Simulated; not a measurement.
# Li2La2Ti2O8, a composed functional: a self-consistent calculation at fixed positions

Program: an electronic-structure code (development build), plane waves with its own PAW datasets. The cell matches entry 1544429 of the Crystallography Open Database, at 1.016 times its volume per atom.

## Input

Lengths are in Å, energies in eV and positions fractional. Keys for the starting density, mixing and convergence are left out.

```yaml
crystal:
  lattice:
    - [3.7912085, 0.0, 0.0]
    - [0.0, 3.7912085, 0.0]
    - [0.0, 0.0, 12.14507481]
  atoms:
    - { symbol: Li, position: [0.0, 0.0, 0.0] }
    - { symbol: Li, position: [0.5, 0.5, 0.0] }
    - { symbol: La, position: [0.0, 0.5, 0.3802] }
    - { symbol: La, position: [0.5, 0.0, 0.6198] }
    - { symbol: Ti, position: [0.0, 0.5, 0.795] }
    - { symbol: Ti, position: [0.5, 0.0, 0.205] }
    - { symbol: O, position: [0.0, 0.0, 0.757] }
    - { symbol: O, position: [0.5, 0.5, 0.757] }
    - { symbol: O, position: [0.5, 0.5, 0.243] }
    - { symbol: O, position: [0.0, 0.0, 0.243] }
    - { symbol: O, position: [0.0, 0.5, 0.582] }
    - { symbol: O, position: [0.5, 0.0, 0.418] }
    - { symbol: O, position: [0.0, 0.5, 0.941] }
    - { symbol: O, position: [0.5, 0.0, 0.059] }
kpoints:
  mp_grid: { grid: [5, 5, 2], shift: [0.0, 0.0, 0.5] }
magnetization:
  spin_polarized: false
scf:
  occupations: { method: methfessel_paxton, width: 0.1526 }
  lower_state_search: "off"
hamiltonian:
  pseudopotentials: { kind: paw }
  xc:
    exchange: { pbe: { weight: 1.0, kappa: 1.228, mu: 0.213 } }
    correlation: pbe
basis:
  ecutwfc: 420
```

## Result

- Free energy: -22478.6016 eV per cell, -1605.6144 eV per atom (its zero depends on the PAW datasets)
- Energy extrapolated to zero smearing: -22478.6016 eV per cell
- Valence electrons: 100
- k-points at the start of the run: 6
- Spin: not polarised

Electrons near each atom are the smooth valence density's integral over a sphere (radii in Å: Li 1.40, La 1.40, Ti 1.40, O 0.95). The spheres may overlap, only waves up to 11 Å⁻¹ are summed, and the values aren't ionic charges.

| Atom | Electrons |
|---|---|
| Li 1 | 3.33 |
| Li 2 | 3.33 |
| La 3 | 8.22 |
| La 4 | 8.22 |
| Ti 5 | 12.15 |
| Ti 6 | 12.15 |
| O 7 | 5.76 |
| O 8 | 5.76 |
| O 9 | 5.76 |
| O 10 | 5.76 |
| O 11 | 5.62 |
| O 12 | 5.62 |
| O 13 | 5.76 |
| O 14 | 5.76 |

Long-wave Fourier components of the smooth valence density, as its integral over the cell times exp(-iG·r), in electrons:

| h k l | d, Å | Re | Im |
|---|---|---|---|
| 0 0 1 | 12.145 | -0.99 | 0.00 |
| 0 0 2 | 6.072 | -19.5 | 0.00 |
| 0 0 3 | 4.048 | 0.63 | 0.00 |
| 0 1 1 | 3.619 | 0.00 | -17.0 |
| 0 1 -1 | 3.619 | 0.00 | 17.0 |
| 1 0 1 | 3.619 | 0.00 | 17.0 |
| 1 0 -1 | 3.619 | 0.00 | -17.0 |
| 0 1 2 | 3.216 | 0.00 | -15.4 |
| 0 1 -2 | 3.216 | 0.00 | 15.4 |
| 1 0 2 | 3.216 | 0.00 | 15.4 |
| 1 0 -2 | 3.216 | 0.00 | -15.4 |
| 0 0 4 | 3.036 | 16.3 | 0.00 |
| 0 1 3 | 2.767 | 0.00 | -2.09 |
| 0 1 -3 | 2.767 | 0.00 | 2.09 |

This state isn't known to be the ground state.
